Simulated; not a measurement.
# FO5CoReSr2, r2SCAN: a self-consistent calculation at fixed positions

Program: an electronic-structure code (development build), plane waves with its own PAW datasets. The cell is a crystal's, with a point defect. It was generated, and needn't be a real material.

## Input

Lengths are in Å, energies in eV and positions fractional. Keys for the starting density, mixing and convergence are left out.

```yaml
crystal:
  lattice:
    - [0.011195, 5.455415, -0.018696]
    - [5.54167, 0.011195, -0.041366]
    - [2.805996, 2.746667, -3.985894]
  atoms:
    - { symbol: F, position: [0.210801, 0.287475, 0.988106], spin: 0.0 }
    - { symbol: O, position: [0.27546, 0.786499, 0.004993], spin: 0.0 }
    - { symbol: O, position: [0.736892, 0.706765, 0.049776], spin: 0.0 }
    - { symbol: O, position: [0.70477, 0.242586, 0.99704], spin: 0.0 }
    - { symbol: Co, position: [0.957521, 0.993522, 0.01405], spin: 3.0 }
    - { symbol: Re, position: [0.500664, 0.482703, 0.010744], spin: 2.0 }
    - { symbol: Sr, position: [0.727551, 0.2365, 0.539732], spin: 0.0 }
    - { symbol: Sr, position: [0.222143, 0.800666, 0.499252], spin: 0.0 }
    - { symbol: O, position: [0.239784, 0.262531, 0.482505], spin: 0.0 }
    - { symbol: O, position: [0.733825, 0.740679, 0.504033], spin: 0.0 }
kpoints:
  mp_grid: { grid: [4, 4, 5], shift: [0.0, 0.5, 0.5] }
magnetization:
  spin_polarized: true
scf:
  occupations: { method: fermi_dirac }
hamiltonian:
  pseudopotentials: { kind: paw }
  xc: r2scan
total_charge: -1
basis:
  ecutwfc: 500
```

## Result

- Free energy: -26768.3115 eV per cell, -2676.8312 eV per atom (its zero depends on the PAW datasets)
- Energy extrapolated to zero smearing: -26768.2652 eV per cell
- Valence electrons: 90
- k-points at the start of the run: 40
- Spin: collinear
- Total spin moment of the cell: about 4.3 μB

Electrons near each atom are the smooth valence density's integral over a sphere (radii in Å: F 0.96, O 0.95, Co 1.39, Re 1.40, Sr 1.40). The spheres may overlap, only waves up to 11 Å⁻¹ are summed, and the values aren't ionic charges. The spin moments are the program's own, from other spheres that don't overlap.

| Atom | Electrons | Spin moment, μB |
|---|---|---|
| F 1 | 6.84 | 0.06 |
| O 2 | 5.77 | 0.07 |
| O 3 | 5.84 | 0.13 |
| O 4 | 5.99 | 0.13 |
| Co 5 | 17.37 | 2.10 |
| Re 6 | 15.04 | 0.63 |
| Sr 7 | 8.13 | 0.00 |
| Sr 8 | 8.12 | 0.00 |
| O 9 | 5.85 | 0.09 |
| O 10 | 5.80 | 0.10 |

Long-wave Fourier components of the smooth valence density, as its integral over the cell times exp(-iG·r), in electrons:

| h k l | d, Å | Re | Im |
|---|---|---|---|
| 0 1 1 | 4.571 | 3.53 | -1.74 |
| 0 1 0 | 4.507 | 4.11 | -1.77 |
| 1 0 1 | 4.505 | 1.44 | 2.34 |
| 1 0 0 | 4.477 | 1.76 | 3.03 |
| 0 0 1 | 3.955 | 23.3 | -2.09 |
| 1 1 1 | 3.895 | 20.5 | 4.51 |
| 1 -1 0 | 3.880 | 22.9 | 0.00 |
| 1 1 2 | 2.797 | 17.9 | -1.74 |
| 1 -1 -1 | 2.778 | 18.6 | 7.42 |
| 0 2 1 | 2.771 | 18.5 | 1.00 |
| 1 -1 1 | 2.762 | 18.3 | -0.20 |
| 1 1 0 | 2.754 | 17.2 | 2.31 |
| 2 0 1 | 2.728 | 18.3 | 4.89 |
| 0 1 2 | 2.395 | 7.15 | -2.53 |

This state isn't known to be the ground state.
